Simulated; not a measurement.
# I6Cs2Te, r2SCAN: a self-consistent calculation at fixed positions

Program: an electronic-structure code (development build), plane waves with its own PAW datasets. The cell is strained, with displaced atoms. It was generated, and needn't be a real material.

## Input

Lengths are in Å, energies in eV and positions fractional. Keys for the starting density, mixing and convergence are left out.

```yaml
crystal:
  lattice:
    - [0.007376, 5.859539, 5.912617]
    - [5.986082, -0.027958, 5.947951]
    - [5.954403, 5.863194, 0.003721]
  atoms:
    - { symbol: I, position: [0.742146, 0.252157, 0.254878] }
    - { symbol: I, position: [0.2528, 0.747433, 0.240198] }
    - { symbol: I, position: [0.255102, 0.755015, 0.744888] }
    - { symbol: I, position: [0.746657, 0.257532, 0.75224] }
    - { symbol: I, position: [0.252898, 0.252476, 0.749087] }
    - { symbol: I, position: [0.766649, 0.743957, 0.248112] }
    - { symbol: Cs, position: [0.254197, 0.24251, 0.257571] }
    - { symbol: Cs, position: [0.744089, 0.754308, 0.744095] }
    - { symbol: Te, position: [0.004197, 0.995476, 0.00502] }
kpoints:
  mp_grid: { grid: [3, 3, 3], shift: [0.0, 0.0, 0.0] }
magnetization:
  spin_polarized: false
scf:
  occupations: { method: fermi_dirac, width: 0.1153 }
  lower_state_search: "off"
hamiltonian:
  pseudopotentials: { kind: paw }
  xc: r2scan
basis:
  ecutwfc: 500
```

## Result

- Free energy: -63543.2992 eV per cell, -7060.3666 eV per atom (its zero depends on the PAW datasets)
- Energy extrapolated to zero smearing: -63543.2985 eV per cell
- Valence electrons: 136
- k-points at the start of the run: 14
- Spin: not polarised

Electrons near each atom are the smooth valence density's integral over a sphere (radii in Å: I 1.40, Cs 1.40, Te 1.40). The spheres may overlap, only waves up to 11 Å⁻¹ are summed, and the values aren't ionic charges.

| Atom | Electrons |
|---|---|
| I 1 | 15.05 |
| I 2 | 15.08 |
| I 3 | 15.06 |
| I 4 | 15.07 |
| I 5 | 15.06 |
| I 6 | 15.07 |
| Cs 7 | 6.66 |
| Cs 8 | 6.66 |
| Te 9 | 13.80 |

Long-wave Fourier components of the smooth valence density, as the integral over the cell of the density times exp(-iG·r), in electrons:

| h k l | d, Å | Re | Im |
|---|---|---|---|
| 0 1 0 | 6.876 | 13.0 | 0.32 |
| 1 1 1 | 6.832 | 17.0 | -0.40 |
| 0 0 1 | 6.827 | 13.7 | -0.34 |
| 1 0 0 | 6.822 | 13.0 | -0.44 |
| 0 1 1 | 5.966 | 29.7 | 1.36 |
| 1 1 0 | 5.928 | 29.7 | 0.49 |
| 1 0 1 | 5.875 | 29.6 | -2.78 |
| 1 2 1 | 4.219 | -4.36 | 1.73 |
| 1 -1 0 | 4.195 | -4.46 | -3.76 |
| 1 0 -1 | 4.192 | -4.23 | 1.20 |
| 0 1 -1 | 4.184 | -4.40 | 1.20 |
| 1 1 2 | 4.178 | -4.27 | -2.02 |
| 2 1 1 | 4.162 | -4.23 | 1.71 |
| 0 2 1 | 3.603 | 7.00 | 0.22 |

This state isn't known to be the ground state.
